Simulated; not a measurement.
# InLu3N, PBE: a self-consistent calculation at fixed positions

Program: an electronic-structure code (development build), plane waves with its own PAW datasets. The cell matches entry 1533904 of the Crystallography Open Database, at 0.992 times its volume per atom.

## Input

Lengths are in Å, energies in eV and positions fractional. Keys for the starting density, mixing and convergence are left out.

```yaml
crystal:
  lattice:
    - [4.658504, 0.0, 0.0]
    - [0.0, 4.658504, 0.0]
    - [0.0, 0.0, 4.658504]
  atoms:
    - { symbol: In, position: [0.0, 0.0, 0.0] }
    - { symbol: Lu, position: [0.5, 0.5, 0.0] }
    - { symbol: Lu, position: [0.0, 0.5, 0.5] }
    - { symbol: Lu, position: [0.5, 0.0, 0.5] }
    - { symbol: "N", position: [0.5, 0.5, 0.5] }
kpoints:
  mp_grid: { grid: [4, 4, 4], shift: [0.0, 0.0, 0.0] }
magnetization:
  spin_polarized: false
scf:
  occupations: { method: gaussian, width: 0.0227 }
  lower_state_search: "off"
hamiltonian:
  pseudopotentials: { kind: paw }
  xc: pbe
basis:
  ecutwfc: 420
```

## Result

- Free energy: -50183.9400 eV per cell, -10036.7880 eV per atom (its zero depends on the PAW datasets)
- Energy extrapolated to zero smearing: -50183.9390 eV per cell
- Valence electrons: 93
- k-points at the start of the run: 10
- Spin: not polarised

Electrons near each atom are the smooth valence density's integral over a sphere (radii in Å: In 1.40, Lu 1.40, N 1.02). The spheres may overlap, only waves up to 11 Å⁻¹ are summed, and the values aren't ionic charges.

| Atom | Electrons |
|---|---|
| In 1 | 11.58 |
| Lu 2 | 23.01 |
| Lu 3 | 23.01 |
| Lu 4 | 23.01 |
| N 5 | 4.93 |

Long-wave Fourier components of the smooth valence density, as its integral over the cell times exp(-iG·r), in electrons:

| h k l | d, Å | Re | Im |
|---|---|---|---|
| 0 0 1 | 4.659 | -15.0 | 0.00 |
| 0 1 0 | 4.659 | -15.0 | 0.00 |
| 1 0 0 | 4.659 | -15.0 | 0.00 |
| 0 1 1 | 3.294 | -6.16 | 0.00 |
| 0 1 -1 | 3.294 | -6.16 | 0.00 |
| 1 0 1 | 3.294 | -6.16 | 0.00 |
| 1 0 -1 | 3.294 | -6.16 | 0.00 |
| 1 1 0 | 3.294 | -6.16 | 0.00 |
| 1 -1 0 | 3.294 | -6.16 | 0.00 |
| 1 1 1 | 2.690 | 51.7 | 0.00 |
| 1 1 -1 | 2.690 | 51.7 | 0.00 |
| 1 -1 1 | 2.690 | 51.7 | 0.00 |
| 1 -1 -1 | 2.690 | 51.7 | 0.00 |
| 0 0 2 | 2.329 | 51.7 | 0.00 |

This state isn't known to be the ground state.
